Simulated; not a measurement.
# O3ZrCa, PBE: a self-consistent calculation at fixed positions

Program: an electronic-structure code (development build), plane waves with its own PAW datasets. The cell matches entry 1542029 of the Crystallography Open Database, at 0.994 times its volume per atom.

## Input

Lengths are in Å, energies in eV and positions fractional. Keys for the starting density, mixing and convergence are left out.

```yaml
crystal:
  lattice:
    - [4.01167, 0.0, 0.0]
    - [0.0, 4.01167, 0.0]
    - [0.0, 0.0, 4.01167]
  atoms:
    - { symbol: O, position: [0.5, 0.5, 0.0] }
    - { symbol: O, position: [0.0, 0.5, 0.5] }
    - { symbol: O, position: [0.5, 0.0, 0.5] }
    - { symbol: Zr, position: [0.5, 0.5, 0.5] }
    - { symbol: Ca, position: [0.0, 0.0, 0.0] }
kpoints:
  mp_grid: { grid: [5, 5, 5], shift: [0.5, 0.5, 0.5] }
magnetization:
  spin_polarized: false
scf:
  occupations: { method: fermi_dirac }
  lower_state_search: "off"
hamiltonian:
  pseudopotentials: { kind: paw }
  xc: pbe
basis:
  ecutwfc: 420
```

## Result

- Free energy: -7710.8668 eV per cell, -1542.1734 eV per atom (its zero depends on the PAW datasets)
- Energy extrapolated to zero smearing: -7710.8668 eV per cell
- Valence electrons: 40
- k-points at the start of the run: 10
- Spin: not polarised

Electrons near each atom are the smooth valence density's integral over a sphere (radii in Å: O 0.95, Zr 1.40, Ca 1.40). The spheres may overlap, only waves up to 11 Å⁻¹ are summed, and the values aren't ionic charges.

| Atom | Electrons |
|---|---|
| O 1 | 5.80 |
| O 2 | 5.80 |
| O 3 | 5.80 |
| Zr 4 | 11.03 |
| Ca 5 | 8.30 |

Long-wave Fourier components of the smooth valence density, as its integral over the cell times exp(-iG·r), in electrons:

| h k l | d, Å | Re | Im |
|---|---|---|---|
| 0 0 1 | 4.012 | -6.15 | 0.00 |
| 0 1 0 | 4.012 | -6.15 | 0.00 |
| 1 0 0 | 4.012 | -6.15 | 0.00 |
| 0 1 1 | 2.837 | 6.46 | 0.00 |
| 0 1 -1 | 2.837 | 6.46 | 0.00 |
| 1 0 1 | 2.837 | 6.46 | 0.00 |
| 1 0 -1 | 2.837 | 6.46 | 0.00 |
| 1 1 0 | 2.837 | 6.46 | 0.00 |
| 1 -1 0 | 2.837 | 6.46 | 0.00 |
| 1 1 1 | 2.316 | 11.2 | 0.00 |
| 1 1 -1 | 2.316 | 11.2 | 0.00 |
| 1 -1 1 | 2.316 | 11.2 | 0.00 |
| 1 -1 -1 | 2.316 | 11.2 | 0.00 |
| 0 0 2 | 2.006 | 16.1 | 0.00 |

This state isn't known to be the ground state.
